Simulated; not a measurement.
# BrLuO4P2, r2SCAN: a self-consistent calculation at fixed positions

Program: an electronic-structure code (development build), plane waves with its own PAW datasets. The cell is a known structure type with other elements put in, then strained and with its atoms displaced. It was generated, and needn't be a real material.

## Input

Lengths are in Å, energies in eV and positions fractional. Keys for the starting density, mixing and convergence are left out.

```yaml
crystal:
  lattice:
    - [3.62571, 0.092223, -0.106461]
    - [0.092223, 3.530443, 0.015847]
    - [-0.246606, 0.036707, 8.771056]
  atoms:
    - { symbol: Br, position: [0.998335, 0.029376, 0.5114] }
    - { symbol: Lu, position: [0.999306, 0.031494, 0.005436] }
    - { symbol: O, position: [0.529716, 0.997154, 0.827991] }
    - { symbol: O, position: [0.029363, 0.484044, 0.841287] }
    - { symbol: O, position: [0.511305, 0.016156, 0.145848] }
    - { symbol: O, position: [0.965077, 0.501922, 0.153863] }
    - { symbol: P, position: [0.509729, 0.489926, 0.719819] }
    - { symbol: P, position: [0.459582, 0.544276, 0.281725] }
kpoints:
  mp_grid: { grid: [5, 5, 2], shift: [0.0, 0.5, 0.0] }
magnetization:
  spin_polarized: false
scf:
  occupations: { method: fermi_dirac, width: 0.0143 }
  lower_state_search: "off"
hamiltonian:
  pseudopotentials: { kind: paw }
  xc: r2scan
basis:
  ecutwfc: 500
```

## Result

- Free energy: -21330.2348 eV per cell, -2666.2793 eV per atom (its zero depends on the PAW datasets)
- Energy extrapolated to zero smearing: -21330.2348 eV per cell
- Valence electrons: 66
- k-points at the start of the run: 26
- Spin: not polarised

Electrons near each atom are the smooth valence density's integral over a sphere (radii in Å: Br 1.40, Lu 1.40, O 0.95, P 1.39). The spheres may overlap, only waves up to 11 Å⁻¹ are summed, and the values aren't ionic charges.

| Atom | Electrons |
|---|---|
| Br 1 | 6.04 |
| Lu 2 | 23.26 |
| O 3 | 5.70 |
| O 4 | 5.69 |
| O 5 | 5.69 |
| O 6 | 5.70 |
| P 7 | 4.25 |
| P 8 | 3.96 |

Long-wave Fourier components of the smooth valence density, as its integral over the cell times exp(-iG·r), in electrons:

| h k l | d, Å | Re | Im |
|---|---|---|---|
| 0 0 1 | 8.760 | 28.3 | 0.31 |
| 0 0 2 | 4.380 | 11.5 | -2.85 |
| 1 0 0 | 3.618 | 18.6 | 1.15 |
| 0 1 0 | 3.527 | 18.0 | -4.77 |
| 1 0 -1 | 3.414 | 15.4 | 1.56 |
| 0 1 1 | 3.284 | 15.7 | -3.58 |
| 1 0 1 | 3.277 | 16.3 | 0.13 |
| 0 1 -1 | 3.259 | 14.7 | -3.42 |
| 0 0 3 | 2.920 | -1.31 | -3.71 |
| 1 0 -2 | 2.872 | 20.6 | 0.66 |
| 0 1 2 | 2.762 | 19.9 | -5.46 |
| 0 1 -2 | 2.732 | 20.6 | -1.80 |
| 1 0 2 | 2.713 | 22.1 | -1.08 |
| 1 1 0 | 2.594 | 3.58 | -2.52 |

This state isn't known to be the ground state.
